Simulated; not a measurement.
# P4Nb4Zr4, PBEsol: a self-consistent calculation at fixed positions

Program: an electronic-structure code (development build), plane waves with its own PAW datasets. The cell matches entry 1541205 of the Crystallography Open Database, at 1.017 times its volume per atom.

## Input

Lengths are in Å, energies in eV and positions fractional. Keys for the starting density, mixing and convergence are left out.

```yaml
crystal:
  lattice:
    - [6.92553777, 0.0, 0.0]
    - [0.0, 3.59104938, 0.0]
    - [0.0, 0.0, 8.3847473]
  atoms:
    - { symbol: P, position: [0.2622, 0.25, 0.6426] }
    - { symbol: P, position: [0.2378, 0.75, 0.1426] }
    - { symbol: P, position: [0.7622, 0.25, 0.8574] }
    - { symbol: P, position: [0.7378, 0.75, 0.3574] }
    - { symbol: Nb, position: [0.13994, 0.25, 0.93965] }
    - { symbol: Nb, position: [0.36006, 0.75, 0.43965] }
    - { symbol: Nb, position: [0.63994, 0.25, 0.56035] }
    - { symbol: Nb, position: [0.86006, 0.75, 0.06035] }
    - { symbol: Zr, position: [0.0332, 0.25, 0.33141] }
    - { symbol: Zr, position: [0.4668, 0.75, 0.83141] }
    - { symbol: Zr, position: [0.5332, 0.25, 0.16859] }
    - { symbol: Zr, position: [0.9668, 0.75, 0.66859] }
kpoints:
  mp_grid: { grid: [3, 5, 2], shift: [0.0, 0.0, 0.0] }
magnetization:
  spin_polarized: false
scf:
  occupations: { method: fermi_dirac }
  lower_state_search: "off"
hamiltonian:
  pseudopotentials: { kind: paw }
  xc: pbesol
basis:
  ecutwfc: 420
```

## Result

- Free energy: -37470.6396 eV per cell, -3122.5533 eV per atom (its zero depends on the PAW datasets)
- Energy extrapolated to zero smearing: -37470.5390 eV per cell
- Valence electrons: 120
- k-points at the start of the run: 12
- Spin: not polarised

Electrons near each atom are the smooth valence density's integral over a sphere (radii in Å: P 1.39, Nb 1.40, Zr 1.40). The spheres may overlap, only waves up to 11 Å⁻¹ are summed, and the values aren't ionic charges.

| Atom | Electrons |
|---|---|
| P 1 | 4.91 |
| P 2 | 4.91 |
| P 3 | 4.91 |
| P 4 | 4.91 |
| Nb 5 | 11.53 |
| Nb 6 | 11.53 |
| Nb 7 | 11.53 |
| Nb 8 | 11.53 |
| Zr 9 | 10.10 |
| Zr 10 | 10.10 |
| Zr 11 | 10.10 |
| Zr 12 | 10.10 |

Long-wave Fourier components of the smooth valence density, as its integral over the cell times exp(-iG·r), in electrons:

| h k l | d, Å | Re | Im |
|---|---|---|---|
| 1 0 1 | 5.340 | 7.43 | 0.00 |
| 1 0 -1 | 5.340 | 7.43 | 0.00 |
| 0 0 2 | 4.192 | 7.12 | 0.00 |
| 1 0 2 | 3.586 | 12.8 | 0.00 |
| 1 0 -2 | 3.586 | -12.8 | 0.00 |
| 2 0 0 | 3.463 | 10.2 | 0.00 |
| 0 1 1 | 3.301 | -5.16 | 0.00 |
| 0 1 -1 | 3.301 | 5.16 | 0.00 |
| 2 0 1 | 3.201 | 0.61 | 0.00 |
| 2 0 -1 | 3.201 | -0.61 | 0.00 |
| 1 1 1 | 2.980 | -12.6 | 0.00 |
| 1 1 -1 | 2.980 | -12.6 | 0.00 |
| 1 -1 1 | 2.980 | 12.6 | 0.00 |
| 1 -1 -1 | 2.980 | 12.6 | 0.00 |

This state isn't known to be the ground state.
